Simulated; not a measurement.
# Hg2I2, PBE: a self-consistent calculation at fixed positions

Program: an electronic-structure code (development build), plane waves with its own PAW datasets. The cell matches entry 2233659 of the Crystallography Open Database, at 0.991 times its volume per atom.

## Input

Lengths are in Å, energies in eV and positions fractional. Keys for the starting density, mixing and convergence are left out.

```yaml
crystal:
  lattice:
    - [0.0, 4.882429, 0.0]
    - [4.882429, 0.0, 0.0]
    - [2.441214, 2.441214, -5.806695]
  atoms:
    - { symbol: Hg, position: [0.11118, 0.11118, 0.77764] }
    - { symbol: Hg, position: [0.88882, 0.88882, 0.22236] }
    - { symbol: I, position: [0.34524, 0.34524, 0.30952] }
    - { symbol: I, position: [0.65476, 0.65476, 0.69048] }
kpoints:
  mp_grid: { grid: [4, 4, 3], shift: [0.0, 0.0, 0.5] }
magnetization:
  spin_polarized: false
scf:
  occupations: { method: fermi_dirac }
  lower_state_search: "off"
hamiltonian:
  pseudopotentials: { kind: paw }
  xc: pbe
basis:
  ecutwfc: 420
```

## Result

- Free energy: -42653.6503 eV per cell, -10663.4126 eV per atom (its zero depends on the PAW datasets)
- Energy extrapolated to zero smearing: -42653.6503 eV per cell
- Valence electrons: 74
- k-points at the start of the run: 17
- Spin: not polarised

Electrons near each atom are the smooth valence density's integral over a sphere (radii in Å: Hg 1.40, I 1.40). The spheres may overlap, only waves up to 11 Å⁻¹ are summed, and the values aren't ionic charges.

| Atom | Electrons |
|---|---|
| Hg 1 | 18.56 |
| Hg 2 | 18.56 |
| I 3 | 15.10 |
| I 4 | 15.10 |

Long-wave Fourier components of the smooth valence density, as its integral over the cell times exp(-iG·r), in electrons:

| h k l | d, Å | Re | Im |
|---|---|---|---|
| 0 0 1 | 5.807 | -4.59 | 0.00 |
| 0 1 0 | 4.501 | 9.58 | 0.00 |
| 0 1 1 | 4.501 | 9.58 | 0.00 |
| 1 0 0 | 4.501 | 9.58 | 0.00 |
| 1 0 1 | 4.501 | 9.58 | 0.00 |
| 1 -1 0 | 3.452 | 50.2 | 0.00 |
| 1 1 1 | 3.452 | 50.2 | 0.00 |
| 0 1 2 | 3.033 | 7.42 | 0.00 |
| 0 1 -1 | 3.033 | 7.42 | 0.00 |
| 1 0 2 | 3.033 | 7.42 | 0.00 |
| 1 0 -1 | 3.033 | 7.42 | 0.00 |
| 1 -1 1 | 2.967 | -2.99 | 0.00 |
| 1 -1 -1 | 2.967 | -2.99 | 0.00 |
| 1 1 0 | 2.967 | -2.99 | 0.00 |

This state isn't known to be the ground state.
